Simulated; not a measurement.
# RuAs, r2SCAN +U with spin-orbit coupling: a self-consistent calculation at fixed positions

Program: an electronic-structure code (development build), plane waves with its own PAW datasets. The cell is a known structure type with other elements put in, at an estimated volume. It was generated, and needn't be a real material.

## Input

Lengths are in Å, energies in eV and positions fractional. Keys for the starting density, mixing and convergence are left out.

```yaml
crystal:
  lattice:
    - [0.0, 2.81392853, 2.81392853]
    - [2.81392853, 0.0, 2.81392853]
    - [2.81392853, 2.81392853, 0.0]
  atoms:
    - { symbol: Ru, position: [0.0, 0.0, 0.0] }
    - { symbol: As, position: [0.25, 0.25, 0.25] }
kpoints:
  mp_grid: { grid: [6, 6, 6], shift: [0.0, 0.0, 0.0] }
magnetization:
  noncollinear: true
  spin_orbit: true
scf:
  occupations: { method: gaussian, width: 0.0949 }
hamiltonian:
  pseudopotentials: { kind: paw_fr }
  xc: r2scan
  hubbard:
    projectors: all-electron-ortho-atomic
    sites: [{ species: Ru, l: d, u: 4.25, j: 0.89 }]
basis:
  ecutwfc: 500
```

## Result

- Free energy: -10742.5773 eV per cell, -5371.2887 eV per atom (its zero depends on the PAW datasets)
- Energy extrapolated to zero smearing: -10742.5745 eV per cell
- Valence electrons: 31
- k-points at the start of the run: 16
- Spin: spinor wavefunctions, with every site's spin moment under 0.01 μB

Electrons near each atom are the smooth valence density's integral over a sphere (radii in Å: Ru 1.40, As 1.40). The spheres may overlap, only waves up to 11 Å⁻¹ are summed, and the values aren't ionic charges.

| Atom | Electrons |
|---|---|
| Ru 1 | 15.21 |
| As 2 | 14.28 |

Eigenvalues of the Hubbard occupation matrices (spin and orbital together):

- Ru 1 4d: 0.61 0.61 0.65 0.65 0.65 0.65 0.92 0.92 0.92 0.92

Long-wave Fourier components of the smooth valence density, as its integral over the cell times exp(-iG·r), in electrons:

| h k l | d, Å | Re | Im |
|---|---|---|---|
| 0 0 1 | 3.249 | 10.3 | -10.5 |
| 0 1 0 | 3.249 | 10.3 | -10.5 |
| 1 0 0 | 3.249 | 10.3 | -10.5 |
| 1 1 1 | 3.249 | 10.3 | 10.5 |
| 0 1 1 | 2.814 | -0.45 | 0.00 |
| 1 0 1 | 2.814 | -0.45 | 0.00 |
| 1 1 0 | 2.814 | -0.45 | 0.00 |
| 1 2 1 | 1.990 | 12.9 | 0.00 |
| 2 1 1 | 1.990 | 12.9 | 0.00 |
| 0 1 -1 | 1.990 | 12.9 | 0.00 |
| 1 0 -1 | 1.990 | 12.9 | 0.00 |
| 1 1 2 | 1.990 | 12.9 | 0.00 |
| 1 -1 0 | 1.990 | 12.9 | 0.00 |
| 1 1 -1 | 1.697 | 4.21 | -5.88 |

A later search on this cell and these settings reached a lower state, so the state above isn't the ground state.
